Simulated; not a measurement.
# Cu7Gd3, r2SCAN: a self-consistent calculation at fixed positions

Program: an electronic-structure code (development build), plane waves with its own PAW datasets. The cell is a known structure type with other elements put in, at an estimated volume. It was generated, and needn't be a real material.

## Input

Lengths are in Å, energies in eV and positions fractional. Keys for the starting density, mixing and convergence are left out.

```yaml
crystal:
  lattice:
    - [3.88141634, 0.0, 0.0]
    - [1.94070867, -11.53898301, 0.0]
    - [0.0, 0.0, -3.81405244]
  atoms:
    - { symbol: Cu, position: [0.205, 0.59, 0.5] }
    - { symbol: Cu, position: [0.795, 0.41, 0.5] }
    - { symbol: Cu, position: [0.095, 0.81, 0.0] }
    - { symbol: Cu, position: [0.905, 0.19, 0.0] }
    - { symbol: Gd, position: [0.0, 0.0, 0.5] }
    - { symbol: Cu, position: [0.403, 0.194, 0.5] }
    - { symbol: Cu, position: [0.597, 0.806, 0.5] }
    - { symbol: Cu, position: [0.5, 0.0, 0.0] }
    - { symbol: Gd, position: [0.317, 0.366, 0.0] }
    - { symbol: Gd, position: [0.683, 0.634, 0.0] }
kpoints:
  mp_grid: { grid: [5, 2, 5], shift: [0.5, 0.5, 0.0] }
magnetization:
  spin_polarized: true
scf:
  occupations: { method: fermi_dirac }
hamiltonian:
  pseudopotentials: { kind: paw }
  xc: r2scan
basis:
  ecutwfc: 500
```

## Result

- Free energy: -74455.8803 eV per cell, -7445.5880 eV per atom (its zero depends on the PAW datasets)
- Energy extrapolated to zero smearing: -74455.7856 eV per cell
- Valence electrons: 187
- k-points at the start of the run: 15
- Spin: collinear
- Total spin moment of the cell: about 22.6 μB

Electrons near each atom are the smooth valence density's integral over a sphere (radii in Å: Cu 1.40, Gd 1.40). The spheres may overlap, only waves up to 11 Å⁻¹ are summed, and the values aren't ionic charges. The spin moments are the program's own, from other spheres that don't overlap.

| Atom | Electrons | Spin moment, μB |
|---|---|---|
| Cu 1 | 18.61 | 0.05 |
| Cu 2 | 18.61 | 0.05 |
| Cu 3 | 18.53 | 0.03 |
| Cu 4 | 18.53 | 0.03 |
| Gd 5 | 15.90 | 7.06 |
| Cu 6 | 18.56 | 0.03 |
| Cu 7 | 18.56 | 0.03 |
| Cu 8 | 18.60 | 0.05 |
| Gd 9 | 15.83 | 7.11 |
| Gd 10 | 15.83 | 7.11 |

Long-wave Fourier components of the smooth valence density, as its integral over the cell times exp(-iG·r), in electrons:

| h k l | d, Å | Re | Im |
|---|---|---|---|
| 0 1 0 | 11.539 | 8.01 | 0.00 |
| 0 2 0 | 5.769 | -8.19 | 0.00 |
| 0 3 0 | 3.846 | -4.00 | 0.00 |
| 1 1 0 | 3.828 | -4.56 | 0.00 |
| 1 0 0 | 3.828 | -4.55 | 0.00 |
| 0 0 1 | 3.814 | -3.60 | 0.00 |
| 0 1 1 | 3.621 | 15.1 | 0.00 |
| 0 1 -1 | 3.621 | 15.1 | 0.00 |
| 1 2 0 | 3.465 | -3.79 | 0.00 |
| 1 -1 0 | 3.465 | -3.79 | 0.00 |
| 0 2 1 | 3.182 | -10.1 | 0.00 |
| 0 2 -1 | 3.182 | -10.1 | 0.00 |
| 1 3 0 | 2.971 | 6.98 | 0.00 |
| 1 -2 0 | 2.971 | 6.98 | 0.00 |

This state isn't known to be the ground state.
